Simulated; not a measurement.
# ErB5, r2SCANh: a self-consistent calculation at fixed positions

Program: an electronic-structure code (development build), plane waves with its own PAW datasets. The cell is a known structure type with other elements put in, at an estimated volume. It was generated, and needn't be a real material.

## Input

Lengths are in Å, energies in eV and positions fractional. Keys for the starting density, mixing and convergence are left out.

```yaml
crystal:
  lattice:
    - [2.168398, 3.755772, 0.0]
    - [-2.168398, 3.755772, 0.0]
    - [0.0, 0.0, 3.563831]
  atoms:
    - { symbol: Er, position: [0.0, 0.0, 0.0] }
    - { symbol: B, position: [0.5, 0.5, 0.5] }
    - { symbol: B, position: [0.5, 0.0, 0.5] }
    - { symbol: B, position: [0.0, 0.5, 0.5] }
    - { symbol: B, position: [0.3333, 0.3334, 0.0] }
    - { symbol: B, position: [0.6666, 0.6667, 0.0] }
kpoints:
  mp_grid: { grid: [3, 3, 3], shift: [0, 0, 0] }
magnetization:
  spin_polarized: false
scf:
  occupations: { method: fermi_dirac, width: 0.0851 }
hamiltonian:
  pseudopotentials: { kind: paw }
  xc: r2scanh
basis:
  ecutwfc: 500
```

## Result

The hybrid ran on the mesh above. Its free energy and density were then corrected to a 5×5×5 mesh, by adding the change that an r2SCAN run showed between the two meshes.

- Free energy: -12870.7566 eV per cell, -2145.1261 eV per atom (its zero depends on the PAW datasets)
- Valence electrons: 37
- k-points at the start of the run: 8
- Spin: not polarised

Electrons near each atom are the smooth valence density's integral over a sphere (radii in Å: Er 1.40, B 1.15). The spheres may overlap, only waves up to 11 Å⁻¹ are summed, and the values aren't ionic charges.

| Atom | Electrons |
|---|---|
| Er 1 | 20.39 |
| B 2 | 2.63 |
| B 3 | 2.65 |
| B 4 | 2.65 |
| B 5 | 2.70 |
| B 6 | 2.70 |

Long-wave Fourier components of the smooth valence density, as its integral over the cell times exp(-iG·r), in electrons:

| h k l | d, Å | Re | Im |
|---|---|---|---|
| 0 1 0 | 3.756 | 13.1 | 0.00 |
| 1 0 0 | 3.756 | 13.1 | 0.00 |
| 1 1 0 | 3.756 | 13.1 | 0.00 |
| 0 0 1 | 3.564 | 14.5 | 0.00 |
| 0 1 1 | 2.585 | 13.0 | 0.00 |
| 0 1 -1 | 2.585 | 13.0 | 0.00 |
| 1 0 1 | 2.585 | 13.0 | 0.00 |
| 1 0 -1 | 2.585 | 13.0 | 0.00 |
| 1 1 1 | 2.585 | 13.0 | 0.00 |
| 1 1 -1 | 2.585 | 13.0 | 0.00 |
| 1 -1 0 | 2.168 | 11.5 | 0.00 |
| 1 2 0 | 2.168 | 11.7 | 0.00 |
| 2 1 0 | 2.168 | 11.7 | 0.00 |
| 0 2 0 | 1.878 | 9.93 | 0.00 |

This state isn't known to be the ground state.
